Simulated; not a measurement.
# BaF2Zn2, r2SCAN: a self-consistent calculation at fixed positions

Program: an electronic-structure code (development build), plane waves with its own PAW datasets. The cell is a known structure type with other elements put in, at an estimated volume. It was generated, and needn't be a real material.

## Input

Lengths are in Å, energies in eV and positions fractional. Keys for the starting density, mixing and convergence are left out.

```yaml
crystal:
  lattice:
    - [0.0, 3.884588, 0.0]
    - [3.884588, 0.0, 0.0]
    - [1.942294, 1.942294, -6.3928]
  atoms:
    - { symbol: Ba, position: [0.0, 0.0, 0.0] }
    - { symbol: F, position: [0.3607, 0.3607, 0.2786] }
    - { symbol: F, position: [0.6393, 0.6393, 0.7214] }
    - { symbol: Zn, position: [0.75, 0.25, 0.5] }
    - { symbol: Zn, position: [0.25, 0.75, 0.5] }
kpoints:
  mp_grid: { grid: [5, 5, 3], shift: [0.0, 0.0, 0.0] }
magnetization:
  spin_polarized: false
scf:
  occupations: { method: fermi_dirac, width: 0.0349 }
  lower_state_search: "off"
hamiltonian:
  pseudopotentials: { kind: paw }
  xc: r2scan
basis:
  ecutwfc: 500
```

## Result

- Free energy: -14235.8908 eV per cell, -2847.1782 eV per atom (its zero depends on the PAW datasets)
- Energy extrapolated to zero smearing: -14235.8864 eV per cell
- Valence electrons: 48
- k-points at the start of the run: 24
- Spin: not polarised

Electrons near each atom are the smooth valence density's integral over a sphere (radii in Å: Ba 1.40, F 0.96, Zn 1.40). The spheres may overlap, only waves up to 11 Å⁻¹ are summed, and the values aren't ionic charges.

| Atom | Electrons |
|---|---|
| Ba 1 | 7.39 |
| F 2 | 6.67 |
| F 3 | 6.67 |
| Zn 4 | 11.06 |
| Zn 5 | 11.06 |

Long-wave Fourier components of the smooth valence density, as its integral over the cell times exp(-iG·r), in electrons:

| h k l | d, Å | Re | Im |
|---|---|---|---|
| 0 0 1 | 6.393 | -16.8 | 0.00 |
| 0 1 0 | 3.717 | -3.02 | 0.00 |
| 0 1 1 | 3.717 | -3.02 | 0.00 |
| 1 0 0 | 3.717 | -3.02 | 0.00 |
| 1 0 1 | 3.717 | -3.02 | 0.00 |
| 0 0 2 | 3.196 | 10.6 | 0.00 |
| 0 1 2 | 2.871 | 12.4 | 0.00 |
| 0 1 -1 | 2.871 | 12.4 | 0.00 |
| 1 0 2 | 2.871 | 12.4 | 0.00 |
| 1 0 -1 | 2.871 | 12.4 | 0.00 |
| 1 1 1 | 2.747 | -2.63 | 0.00 |
| 1 -1 0 | 2.747 | -2.63 | 0.00 |
| 1 1 0 | 2.524 | 15.8 | 0.00 |
| 1 1 2 | 2.524 | 15.8 | 0.00 |

This state isn't known to be the ground state.
